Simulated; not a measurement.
# ZnHO6Sr2, r2SCAN: a self-consistent calculation at fixed positions

Program: an electronic-structure code (development build), plane waves with its own PAW datasets. The cell is a known structure type with other elements put in, at an estimated volume. It was generated, and needn't be a real material.

## Input

Lengths are in Å, energies in eV and positions fractional. Keys for the starting density, mixing and convergence are left out.

```yaml
crystal:
  lattice:
    - [0.0, 3.849356, 3.849356]
    - [3.849356, 0.0, 3.849356]
    - [3.849356, 3.849356, 0.0]
  atoms:
    - { symbol: Zn, position: [0.5, 0.5, 0.5] }
    - { symbol: H, position: [0.0, 0.0, 0.0] }
    - { symbol: O, position: [0.725, 0.275, 0.275] }
    - { symbol: O, position: [0.275, 0.725, 0.275] }
    - { symbol: O, position: [0.275, 0.725, 0.725] }
    - { symbol: O, position: [0.725, 0.275, 0.725] }
    - { symbol: O, position: [0.275, 0.275, 0.725] }
    - { symbol: O, position: [0.725, 0.725, 0.275] }
    - { symbol: Sr, position: [0.25, 0.25, 0.25] }
    - { symbol: Sr, position: [0.75, 0.75, 0.75] }
kpoints:
  mp_grid: { grid: [4, 4, 4], shift: [0.0, 0.0, 0.0] }
magnetization:
  spin_polarized: false
scf:
  occupations: { method: fermi_dirac }
  lower_state_search: "off"
hamiltonian:
  pseudopotentials: { kind: paw }
  xc: r2scan
basis:
  ecutwfc: 500
```

## Result

- Free energy: -13855.2481 eV per cell, -1385.5248 eV per atom (its zero depends on the PAW datasets)
- Energy extrapolated to zero smearing: -13855.1011 eV per cell
- Valence electrons: 69
- k-points at the start of the run: 8
- Spin: not polarised

Electrons near each atom are the smooth valence density's integral over a sphere (radii in Å: Zn 1.40, H 0.66, O 0.95, Sr 1.40). The spheres may overlap, only waves up to 11 Å⁻¹ are summed, and the values aren't ionic charges.

| Atom | Electrons |
|---|---|
| Zn 1 | 15.23 |
| H 2 | 0.31 |
| O 3 | 5.61 |
| O 4 | 5.61 |
| O 5 | 5.61 |
| O 6 | 5.61 |
| O 7 | 5.61 |
| O 8 | 5.61 |
| Sr 9 | 8.00 |
| Sr 10 | 8.00 |

Long-wave Fourier components of the smooth valence density, as its integral over the cell times exp(-iG·r), in electrons:

| h k l | d, Å | Re | Im |
|---|---|---|---|
| 0 0 1 | 4.445 | -14.0 | 0.00 |
| 0 1 0 | 4.445 | -14.0 | 0.00 |
| 1 0 0 | 4.445 | -14.0 | 0.00 |
| 1 1 1 | 4.445 | -14.0 | 0.00 |
| 0 1 1 | 3.849 | 8.42 | 0.00 |
| 1 0 1 | 3.849 | 8.42 | 0.00 |
| 1 1 0 | 3.849 | 8.42 | 0.00 |
| 0 1 -1 | 2.722 | 8.75 | 0.00 |
| 1 0 -1 | 2.722 | 8.75 | 0.00 |
| 1 1 2 | 2.722 | 8.75 | 0.00 |
| 1 2 1 | 2.722 | 8.75 | 0.00 |
| 1 -1 0 | 2.722 | 8.75 | 0.00 |
| 2 1 1 | 2.722 | 8.75 | 0.00 |
| 0 1 2 | 2.321 | -5.66 | 0.00 |

This state isn't known to be the ground state.
